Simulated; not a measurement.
# Mn2P2, PBE: a self-consistent calculation at fixed positions

Program: an electronic-structure code (development build), plane waves with its own PAW datasets. The cell is a known structure type with other elements put in, at an estimated volume. It was generated, and needn't be a real material.

## Input

Lengths are in Å, energies in eV and positions fractional. Keys for the starting density, mixing and convergence are left out.

```yaml
crystal:
  lattice:
    - [4.96813072, 2.48406536, 2.48406536]
    - [2.48406536, 4.96813072, 2.48406536]
    - [2.48406536, 2.48406536, 4.96813072]
  atoms:
    - { symbol: Mn, position: [0.0, 0.0, 0.0], spin: 4.0 }
    - { symbol: Mn, position: [0.5, 0.5, 0.5], spin: -4.0 }
    - { symbol: P, position: [0.25, 0.25, 0.25] }
    - { symbol: P, position: [0.75, 0.75, 0.75] }
kpoints:
  mp_grid: { grid: [6, 6, 6], shift: [0.0, 0.0, 0.0] }
magnetization:
  spin_polarized: true
scf:
  occupations: { method: fermi_dirac }
hamiltonian:
  pseudopotentials: { kind: paw }
  xc: pbe
basis:
  ecutwfc: 420
```

## Result

- Free energy: -9309.9249 eV per cell, -2327.4812 eV per atom (its zero depends on the PAW datasets)
- Energy extrapolated to zero smearing: -9309.8846 eV per cell
- Valence electrons: 40
- k-points at the start of the run: 32
- Spin: collinear
- Total spin moment of the cell: about -6.8 μB

Electrons near each atom are the smooth valence density's integral over a sphere (radii in Å: Mn 1.40, P 1.39). The spheres may overlap, only waves up to 11 Å⁻¹ are summed, and the values aren't ionic charges. The spin moments are the program's own, from other spheres that don't overlap.

| Atom | Electrons | Spin moment, μB |
|---|---|---|
| Mn 1 | 14.42 | -3.28 |
| Mn 2 | 14.42 | -3.28 |
| P 3 | 4.67 | 0.08 |
| P 4 | 4.67 | 0.08 |

Long-wave Fourier components of the smooth valence density, as the integral over the cell of the density times exp(-iG·r), in electrons:

| h k l | d, Å | Re | Im |
|---|---|---|---|
| 0 1 1 | 2.868 | 16.9 | 0.00 |
| 1 0 1 | 2.868 | 16.9 | 0.00 |
| 1 1 0 | 2.868 | 16.9 | 0.00 |
| 2 2 2 | 2.868 | 16.9 | 0.00 |
| 1 1 2 | 2.484 | 20.2 | 0.00 |
| 1 2 1 | 2.484 | 20.2 | 0.00 |
| 2 1 1 | 2.484 | 20.2 | 0.00 |
| 0 1 -1 | 1.756 | 13.0 | 0.00 |
| 1 0 -1 | 1.756 | 13.0 | 0.00 |
| 1 -1 0 | 1.756 | 13.0 | 0.00 |
| 2 3 3 | 1.756 | 13.0 | 0.00 |
| 3 3 2 | 1.756 | 13.0 | 0.00 |
| 3 2 3 | 1.756 | 13.0 | 0.00 |
| 2 3 1 | 1.498 | 10.9 | 0.00 |

This state isn't known to be the ground state.
